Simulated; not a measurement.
# Pt4Lu4Pb2, a composed functional: a self-consistent calculation at fixed positions

Program: an electronic-structure code (development build), plane waves with its own PAW datasets. The cell is a known structure type with other elements put in, then strained and with its atoms displaced. It was generated, and needn't be a real material.

## Input

Lengths are in Å, energies in eV and positions fractional. Keys for the starting density, mixing and convergence are left out.

```yaml
crystal:
  lattice:
    - [8.034524, -0.203441, 0.19848]
    - [-0.203441, 7.965983, 0.028922]
    - [0.091846, 0.013383, 3.64509]
  atoms:
    - { symbol: Pt, position: [0.370285, 0.874134, 0.017655] }
    - { symbol: Pt, position: [0.139673, 0.364769, 0.028039] }
    - { symbol: Pt, position: [0.620076, 0.123707, 0.031538] }
    - { symbol: Pt, position: [0.879182, 0.623451, 0.990733] }
    - { symbol: Lu, position: [0.161826, 0.67237, 0.503153] }
    - { symbol: Lu, position: [0.338497, 0.196911, 0.498669] }
    - { symbol: Lu, position: [0.843313, 0.347275, 0.492948] }
    - { symbol: Lu, position: [0.665169, 0.835413, 0.458634] }
    - { symbol: Pb, position: [0.008487, 0.012083, 0.01988] }
    - { symbol: Pb, position: [0.495173, 0.498137, 0.969734] }
kpoints:
  mp_grid: { grid: [1, 2, 3], shift: [0, 0, 0] }
magnetization:
  spin_polarized: false
scf:
  occupations: { method: fermi_dirac }
hamiltonian:
  pseudopotentials: { kind: paw }
  xc:
    exchange: pbe
    correlation: pbe
    exx: { coeff: 0.156, omega: 0.267 }
basis:
  ecutwfc: 420
```

## Result

The hybrid ran on the mesh above. Its free energy and density were then corrected to a 3×3×5 mesh, by adding the change that a PBE run showed between the two meshes.

- Free energy: -132853.6119 eV per cell, -13285.3612 eV per atom (its zero depends on the PAW datasets)
- Valence electrons: 200
- k-points at the start of the run: 4
- Spin: not polarised

Electrons near each atom are the smooth valence density's integral over a sphere (radii in Å: Pt 1.40, Lu 1.40, Pb 1.40). The spheres may overlap, only waves up to 11 Å⁻¹ are summed, and the values aren't ionic charges.

| Atom | Electrons |
|---|---|
| Pt 1 | 16.99 |
| Pt 2 | 17.07 |
| Pt 3 | 17.01 |
| Pt 4 | 17.02 |
| Lu 5 | 22.82 |
| Lu 6 | 22.85 |
| Lu 7 | 22.81 |
| Lu 8 | 22.77 |
| Pb 9 | 12.01 |
| Pb 10 | 12.05 |

Long-wave Fourier components of the smooth valence density, as its integral over the cell times exp(-iG·r), in electrons:

| h k l | d, Å | Re | Im |
|---|---|---|---|
| 1 0 0 | 8.019 | 0.15 | -3.27 |
| 0 1 0 | 7.958 | -4.10 | -2.29 |
| 1 -1 0 | 5.799 | -26.0 | -0.25 |
| 1 1 0 | 5.510 | -32.5 | 3.12 |
| 2 0 0 | 4.010 | -17.4 | 0.76 |
| 0 2 0 | 3.979 | -25.0 | 5.97 |
| 2 -1 0 | 3.657 | -21.5 | -6.42 |
| 0 0 1 | 3.642 | -6.86 | -10.4 |
| 1 -2 0 | 3.639 | 18.3 | 12.4 |
| 2 1 0 | 3.509 | 24.9 | -8.28 |
| 1 2 0 | 3.494 | -13.8 | 6.58 |
| 1 0 1 | 3.380 | 1.91 | -0.12 |
| 0 1 1 | 3.323 | 4.51 | -6.54 |
| 0 1 -1 | 3.300 | 4.42 | 6.40 |

This state isn't known to be the ground state.
